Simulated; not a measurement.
# Ti5Se8Tl, a composed functional: a self-consistent calculation at fixed positions

Program: an electronic-structure code (development build), plane waves with its own PAW datasets. The cell is strained, with displaced atoms. It was generated, and needn't be a real material.

## Input

Lengths are in Å, energies in eV and positions fractional. Keys for the starting density, mixing and convergence are left out.

```yaml
crystal:
  lattice:
    - [-0.001005, 3.51007, -0.001548]
    - [9.191346, -1.757668, 0.010012]
    - [2.168069, 0.003191, -8.649612]
  atoms:
    - { symbol: Ti, position: [0.093663, 0.295113, 0.517869] }
    - { symbol: Ti, position: [0.785724, 0.687579, 0.488879] }
    - { symbol: Ti, position: [0.733364, 0.560943, 0.867517] }
    - { symbol: Ti, position: [0.196582, 0.421109, 0.147488] }
    - { symbol: Se, position: [0.64409, 0.317821, 0.001629] }
    - { symbol: Se, position: [0.330429, 0.667158, 0.001414] }
    - { symbol: Se, position: [0.960625, 0.859303, 0.667362] }
    - { symbol: Se, position: [0.070182, 0.135712, 0.332777] }
    - { symbol: Ti, position: [0.512297, 0.013933, 0.492327] }
    - { symbol: Se, position: [0.232508, 0.505127, 0.654519] }
    - { symbol: Se, position: [0.777105, 0.468359, 0.349845] }
    - { symbol: Se, position: [0.610077, 0.178341, 0.673832] }
    - { symbol: Se, position: [0.382544, 0.805897, 0.326921] }
    - { symbol: Tl, position: [0.981496, 0.007644, 0.999388] }
kpoints:
  mp_grid: { grid: [5, 2, 2], shift: [0.5, 0.0, 0.5] }
magnetization:
  spin_polarized: false
scf:
  occupations: { method: fermi_dirac }
  lower_state_search: "off"
hamiltonian:
  pseudopotentials: { kind: paw }
  xc: { exchange: { b88: 0.78, rpw86: 0.22 }, correlation: pbe }
basis:
  ecutwfc: 420
```

## Result

- Free energy: -67932.7240 eV per cell, -4852.3374 eV per atom (its zero depends on the PAW datasets)
- Energy extrapolated to zero smearing: -67932.5484 eV per cell
- Valence electrons: 201
- k-points at the start of the run: 10
- Spin: not polarised

Electrons near each atom are the smooth valence density's integral over a sphere (radii in Å: Ti 1.40, Se 1.40, Tl 1.40). The spheres may overlap, only waves up to 11 Å⁻¹ are summed, and the values aren't ionic charges.

| Atom | Electrons |
|---|---|
| Ti 1 | 11.54 |
| Ti 2 | 11.23 |
| Ti 3 | 11.20 |
| Ti 4 | 11.19 |
| Se 5 | 15.31 |
| Se 6 | 15.31 |
| Se 7 | 15.18 |
| Se 8 | 15.38 |
| Ti 9 | 11.31 |
| Se 10 | 15.25 |
| Se 11 | 15.31 |
| Se 12 | 15.41 |
| Se 13 | 15.26 |
| Tl 14 | 11.13 |

Long-wave Fourier components of the smooth valence density, as the integral over the cell of the density times exp(-iG·r), in electrons:

| h k l | d, Å | Re | Im |
|---|---|---|---|
| 0 1 0 | 8.917 | -17.0 | -5.36 |
| 0 0 1 | 8.652 | -23.5 | -0.70 |
| 0 1 1 | 7.132 | -19.7 | 0.99 |
| 0 1 -1 | 5.572 | -12.3 | 0.48 |
| 0 2 0 | 4.459 | 3.13 | -1.87 |
| 0 2 1 | 4.423 | 11.6 | 1.71 |
| 0 0 2 | 4.326 | 22.2 | 0.31 |
| 0 1 2 | 4.325 | -12.6 | -0.98 |
| 0 2 -1 | 3.622 | -5.84 | -2.43 |
| 0 1 -2 | 3.568 | 6.66 | -0.65 |
| 0 2 2 | 3.566 | 6.93 | -4.54 |
| 1 -1 0 | 3.445 | -4.77 | 3.71 |
| 1 0 0 | 3.443 | 4.62 | 1.65 |
| 1 0 1 | 3.253 | -21.1 | -3.93 |

This state isn't known to be the ground state.
